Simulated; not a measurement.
# VPbO5Zr2Ti4, PBE: a self-consistent calculation at fixed positions

Program: an electronic-structure code (development build), plane waves with its own PAW datasets. The cell is a stack of two films. It was generated, and needn't be a real material.

## Input

Lengths are in Å, energies in eV and positions fractional. Keys for the starting density, mixing and convergence are left out.

```yaml
crystal:
  lattice:
    - [6.227399, -0.016541, 0.04589]
    - [0.011644, -4.372757, 0.008479]
    - [0.061949, -0.01626, 8.454889]
  atoms:
    - { symbol: V, position: [0.200417, 0.077066, 0.116077] }
    - { symbol: Pb, position: [0.747886, 0.571119, 0.141319] }
    - { symbol: O, position: [0.13477, 0.574385, 0.071606] }
    - { symbol: O, position: [0.925968, 0.062127, 0.238885] }
    - { symbol: O, position: [0.415079, 0.090869, 0.23464] }
    - { symbol: O, position: [0.664374, 0.942751, 0.868487] }
    - { symbol: O, position: [0.667086, 0.672473, 0.582664] }
    - { symbol: Zr, position: [0.161669, 0.040327, 0.438216] }
    - { symbol: Ti, position: [0.415754, 0.528642, 0.629748] }
    - { symbol: Ti, position: [0.406757, 0.060729, 0.815959] }
    - { symbol: Ti, position: [0.926553, 0.057529, 0.813969] }
    - { symbol: Ti, position: [0.922468, 0.527277, 0.634847] }
    - { symbol: Zr, position: [0.655648, 0.0391, 0.443898] }
kpoints:
  mp_grid: { grid: [3, 4, 2], shift: [0.5, 0.5, 0.5] }
magnetization:
  spin_polarized: false
scf:
  occupations: { method: fermi_dirac }
  lower_state_search: "off"
hamiltonian:
  pseudopotentials: { kind: paw }
  xc: pbe
basis:
  ecutwfc: 420
```

## Result

- Free energy: -36021.9231 eV per cell, -2770.9172 eV per atom (its zero depends on the PAW datasets)
- Energy extrapolated to zero smearing: -36021.7006 eV per cell
- Valence electrons: 129
- k-points at the start of the run: 12
- Spin: not polarised

Electrons near each atom are the smooth valence density's integral over a sphere (radii in Å: V 1.40, Pb 1.40, O 0.95, Zr 1.40, Ti 1.40). The spheres may overlap, only waves up to 11 Å⁻¹ are summed, and the values aren't ionic charges.

| Atom | Electrons |
|---|---|
| V 1 | 12.93 |
| Pb 2 | 11.84 |
| O 3 | 5.46 |
| O 4 | 5.64 |
| O 5 | 5.73 |
| O 6 | 5.82 |
| O 7 | 5.97 |
| Zr 8 | 10.00 |
| Ti 9 | 11.57 |
| Ti 10 | 11.41 |
| Ti 11 | 11.34 |
| Ti 12 | 11.44 |
| Zr 13 | 10.18 |

Long-wave Fourier components of the smooth valence density, as its integral over the cell times exp(-iG·r), in electrons:

| h k l | d, Å | Re | Im |
|---|---|---|---|
| 0 0 1 | 8.454 | -4.17 | 4.25 |
| 1 0 0 | 6.227 | 2.26 | 4.02 |
| 1 0 1 | 5.049 | 1.00 | -11.8 |
| 1 0 -1 | 4.979 | 11.9 | 0.79 |
| 0 1 0 | 4.373 | 21.9 | -4.02 |
| 0 0 2 | 4.227 | -7.68 | -18.8 |
| 0 1 1 | 3.890 | 2.28 | -9.55 |
| 0 1 -1 | 3.878 | 11.6 | 4.07 |
| 1 1 0 | 3.587 | -13.2 | -13.4 |
| 1 -1 0 | 3.570 | 11.3 | -8.68 |
| 1 0 2 | 3.522 | -3.24 | -7.83 |
| 1 0 -2 | 3.474 | 2.84 | 2.63 |
| 1 1 1 | 3.316 | -13.6 | -1.93 |
| 1 -1 1 | 3.295 | -13.8 | -9.53 |

This state isn't known to be the ground state.
